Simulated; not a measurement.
# RbCsBr6Ti, PBEsol: a self-consistent calculation at fixed positions

Program: an electronic-structure code (development build), plane waves with its own PAW datasets. The cell is a crystal's, with a point defect. It was generated, and needn't be a real material.

## Input

Lengths are in Å, energies in eV and positions fractional. Keys for the starting density, mixing and convergence are left out.

```yaml
crystal:
  lattice:
    - [0.171893, 5.315739, 5.440209]
    - [5.250439, 0.133157, 5.478946]
    - [5.149635, 5.253672, 0.23396]
  atoms:
    - { symbol: Rb, position: [0.195156, 0.267677, 0.284638] }
    - { symbol: Cs, position: [0.759995, 0.740857, 0.723668] }
    - { symbol: Br, position: [0.751788, 0.213607, 0.252065] }
    - { symbol: Br, position: [0.24796, 0.735845, 0.284318] }
    - { symbol: Br, position: [0.218584, 0.690787, 0.846856] }
    - { symbol: Br, position: [0.734833, 0.229144, 0.844771] }
    - { symbol: Br, position: [0.28083, 0.24475, 0.741044] }
    - { symbol: Br, position: [0.778183, 0.726453, 0.251707] }
    - { symbol: Ti, position: [0.023083, 0.049599, 0.969458] }
kpoints:
  mp_grid: { grid: [3, 3, 3], shift: [0.0, 0.0, 0.0] }
magnetization:
  spin_polarized: false
scf:
  occupations: { method: fermi_dirac, width: 0.0222 }
  lower_state_search: "off"
hamiltonian:
  pseudopotentials: { kind: paw }
  xc: pbesol
basis:
  ecutwfc: 420
```

## Result

- Free energy: -27707.1971 eV per cell, -3078.5775 eV per atom (its zero depends on the PAW datasets)
- Energy extrapolated to zero smearing: -27707.1971 eV per cell
- Valence electrons: 72
- k-points at the start of the run: 14
- Spin: not polarised

Electrons near each atom are the smooth valence density's integral over a sphere (radii in Å: Rb 1.40, Cs 1.40, Br 1.40, Ti 1.40). The spheres may overlap, only waves up to 11 Å⁻¹ are summed, and the values aren't ionic charges.

| Atom | Electrons |
|---|---|
| Rb 1 | 7.46 |
| Cs 2 | 6.69 |
| Br 3 | 6.15 |
| Br 4 | 6.03 |
| Br 5 | 6.06 |
| Br 6 | 6.17 |
| Br 7 | 6.09 |
| Br 8 | 6.06 |
| Ti 9 | 11.01 |

Long-wave Fourier components of the smooth valence density, as its integral over the cell times exp(-iG·r), in electrons:

| h k l | d, Å | Re | Im |
|---|---|---|---|
| 1 1 1 | 6.235 | 13.3 | -2.26 |
| 0 1 0 | 6.031 | 7.29 | -3.43 |
| 1 0 0 | 5.967 | 13.5 | -1.47 |
| 0 0 1 | 5.879 | 12.0 | -0.62 |
| 1 1 0 | 5.334 | 5.73 | 0.85 |
| 1 0 1 | 5.215 | 7.88 | -1.37 |
| 0 1 1 | 5.109 | 7.66 | -2.08 |
| 2 1 1 | 3.799 | 9.20 | 3.93 |
| 1 2 1 | 3.789 | 8.89 | -8.44 |
| 1 1 2 | 3.672 | 12.2 | 5.31 |
| 0 1 -1 | 3.663 | 8.04 | -4.08 |
| 1 -1 0 | 3.627 | 8.92 | 3.17 |
| 1 0 -1 | 3.598 | 8.70 | 1.19 |
| 2 2 1 | 3.283 | 7.11 | -6.36 |

This state isn't known to be the ground state.
